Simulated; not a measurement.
# ReO6Sr2Zn, PBE: a self-consistent calculation at fixed positions

Program: an electronic-structure code (development build), plane waves with its own PAW datasets. The cell is disordered. It was generated, and needn't be a real material.

## Input

Lengths are in Å, energies in eV and positions fractional. Keys for the starting density, mixing and convergence are left out.

```yaml
crystal:
  lattice:
    - [5.801978, 0.313295, -0.275605]
    - [0.169932, 4.148779, -0.150745]
    - [0.276748, 0.198238, 5.431818]
  atoms:
    - { symbol: Re, position: [0.493897, 0.287758, 0.307487] }
    - { symbol: O, position: [0.173669, 0.309683, 0.534937] }
    - { symbol: O, position: [0.67158, 0.041119, 0.987158] }
    - { symbol: O, position: [0.961032, 0.54953, 0.707347] }
    - { symbol: O, position: [0.121724, 0.942149, 0.9142] }
    - { symbol: O, position: [0.895712, 0.226152, 0.874279] }
    - { symbol: O, position: [0.831406, 0.931057, 0.680829] }
    - { symbol: Sr, position: [0.910085, 0.616529, 0.217171] }
    - { symbol: Sr, position: [0.511483, 0.562379, 0.809957] }
    - { symbol: Zn, position: [0.279664, 0.839236, 0.420417] }
kpoints:
  mp_grid: { grid: [3, 4, 4], shift: [0.0, 0.5, 0.0] }
magnetization:
  spin_polarized: false
scf:
  occupations: { method: fermi_dirac }
  lower_state_search: "off"
hamiltonian:
  pseudopotentials: { kind: paw }
  xc: pbe
basis:
  ecutwfc: 420
```

## Result

- Free energy: -24660.5192 eV per cell, -2466.0519 eV per atom (its zero depends on the PAW datasets)
- Energy extrapolated to zero smearing: -24660.3636 eV per cell
- Valence electrons: 83
- k-points at the start of the run: 24
- Spin: not polarised

Electrons near each atom are the smooth valence density's integral over a sphere (radii in Å: Re 1.40, O 0.95, Sr 1.40, Zn 1.40). The spheres may overlap, only waves up to 11 Å⁻¹ are summed, and the values aren't ionic charges.

| Atom | Electrons |
|---|---|
| Re 1 | 13.59 |
| O 2 | 5.55 |
| O 3 | 5.61 |
| O 4 | 5.49 |
| O 5 | 5.44 |
| O 6 | 5.51 |
| O 7 | 5.46 |
| Sr 8 | 8.24 |
| Sr 9 | 8.26 |
| Zn 10 | 11.51 |

Long-wave Fourier components of the smooth valence density, as its integral over the cell times exp(-iG·r), in electrons:

| h k l | d, Å | Re | Im |
|---|---|---|---|
| 1 0 0 | 5.790 | 0.43 | -0.73 |
| 0 0 1 | 5.442 | -4.39 | 1.49 |
| 0 1 0 | 4.136 | 0.39 | -0.96 |
| 1 0 1 | 3.976 | -3.94 | 26.5 |
| 1 0 -1 | 3.955 | 9.89 | 3.08 |
| 1 1 0 | 3.530 | 5.53 | 5.65 |
| 0 1 1 | 3.296 | 1.07 | -0.35 |
| 0 1 -1 | 3.290 | 6.62 | -3.21 |
| 1 -1 0 | 3.222 | -2.66 | -8.22 |
| 1 1 1 | 2.968 | 10.2 | 3.99 |
| 1 1 -1 | 2.955 | -1.48 | -2.13 |
| 2 0 0 | 2.895 | 4.44 | 5.09 |
| 1 -1 1 | 2.774 | -13.6 | 9.38 |
| 1 -1 -1 | 2.771 | 16.1 | -2.64 |

This state isn't known to be the ground state.
